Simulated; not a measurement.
# B8Os6Sc2, r2SCAN: a self-consistent calculation at fixed positions

Program: an electronic-structure code (development build), plane waves with its own PAW datasets. The cell is disordered. It was generated, and needn't be a real material.

## Input

Lengths are in Å, energies in eV and positions fractional. Keys for the starting density, mixing and convergence are left out.

```yaml
crystal:
  lattice:
    - [6.839327, -0.709974, -0.917353]
    - [0.528271, 4.404104, 1.294396]
    - [0.573352, 0.453674, 5.955035]
  atoms:
    - { symbol: B, position: [0.612128, 0.045575, 0.883342] }
    - { symbol: B, position: [0.607209, 0.295326, 0.57725] }
    - { symbol: Os, position: [0.327436, 0.22171, 0.760432] }
    - { symbol: Os, position: [0.557085, 0.699479, 0.705032] }
    - { symbol: Os, position: [0.694261, 0.194373, 0.275119] }
    - { symbol: Os, position: [0.668023, 0.713184, 0.232108] }
    - { symbol: B, position: [0.411882, 0.568917, 0.43079] }
    - { symbol: B, position: [0.834113, 0.791588, 0.520359] }
    - { symbol: Sc, position: [0.070962, 0.023234, 0.099081] }
    - { symbol: Sc, position: [0.894523, 0.598564, 0.926956] }
    - { symbol: B, position: [0.06117, 0.476475, 0.649616] }
    - { symbol: B, position: [0.391164, 0.282969, 0.292518] }
    - { symbol: B, position: [0.090596, 0.374327, 0.293514] }
    - { symbol: B, position: [0.005124, 0.115597, 0.615814] }
    - { symbol: Os, position: [0.277212, 0.632444, 0.970797] }
    - { symbol: Os, position: [0.236577, 0.886127, 0.524101] }
kpoints:
  mp_grid: { grid: [3, 4, 3], shift: [0.5, 0.5, 0.0] }
magnetization:
  spin_polarized: false
scf:
  occupations: { method: cold, width: 0.0231 }
  lower_state_search: "off"
hamiltonian:
  pseudopotentials: { kind: paw }
  xc: r2scan
basis:
  ecutwfc: 500
```

## Result

- Free energy: -73908.3760 eV per cell, -4619.2735 eV per atom (its zero depends on the PAW datasets)
- Energy extrapolated to zero smearing: -73908.3757 eV per cell
- Valence electrons: 142
- k-points at the start of the run: 18
- Spin: not polarised

Electrons near each atom are the smooth valence density's integral over a sphere (radii in Å: B 1.15, Os 1.40, Sc 1.40). The spheres may overlap, only waves up to 11 Å⁻¹ are summed, and the values aren't ionic charges.

| Atom | Electrons |
|---|---|
| B 1 | 3.07 |
| B 2 | 3.27 |
| Os 3 | 15.58 |
| Os 4 | 15.44 |
| Os 5 | 15.59 |
| Os 6 | 15.64 |
| B 7 | 3.49 |
| B 8 | 3.05 |
| Sc 9 | 9.98 |
| Sc 10 | 10.24 |
| B 11 | 3.10 |
| B 12 | 3.20 |
| B 13 | 2.75 |
| B 14 | 2.94 |
| Os 15 | 15.35 |
| Os 16 | 15.71 |

Long-wave Fourier components of the smooth valence density, as its integral over the cell times exp(-iG·r), in electrons:

| h k l | d, Å | Re | Im |
|---|---|---|---|
| 1 0 0 | 6.930 | -16.4 | -8.20 |
| 0 0 1 | 5.591 | 2.79 | 3.80 |
| 1 0 -1 | 4.438 | -14.6 | 5.79 |
| 0 1 0 | 4.309 | -0.15 | 15.5 |
| 1 0 1 | 4.269 | 33.3 | -6.67 |
| 0 1 1 | 4.229 | -17.4 | -3.49 |
| 1 -1 0 | 3.669 | 7.90 | -2.16 |
| 1 -1 -1 | 3.669 | -1.60 | 0.61 |
| 1 1 0 | 3.649 | 3.06 | -9.73 |
| 1 1 1 | 3.553 | -0.29 | -3.86 |
| 2 0 0 | 3.465 | -20.8 | -12.1 |
| 2 0 -1 | 2.999 | 20.0 | -2.65 |
| 0 1 -1 | 2.939 | -5.78 | 9.13 |
| 2 0 1 | 2.894 | -16.2 | 15.3 |

This state isn't known to be the ground state.
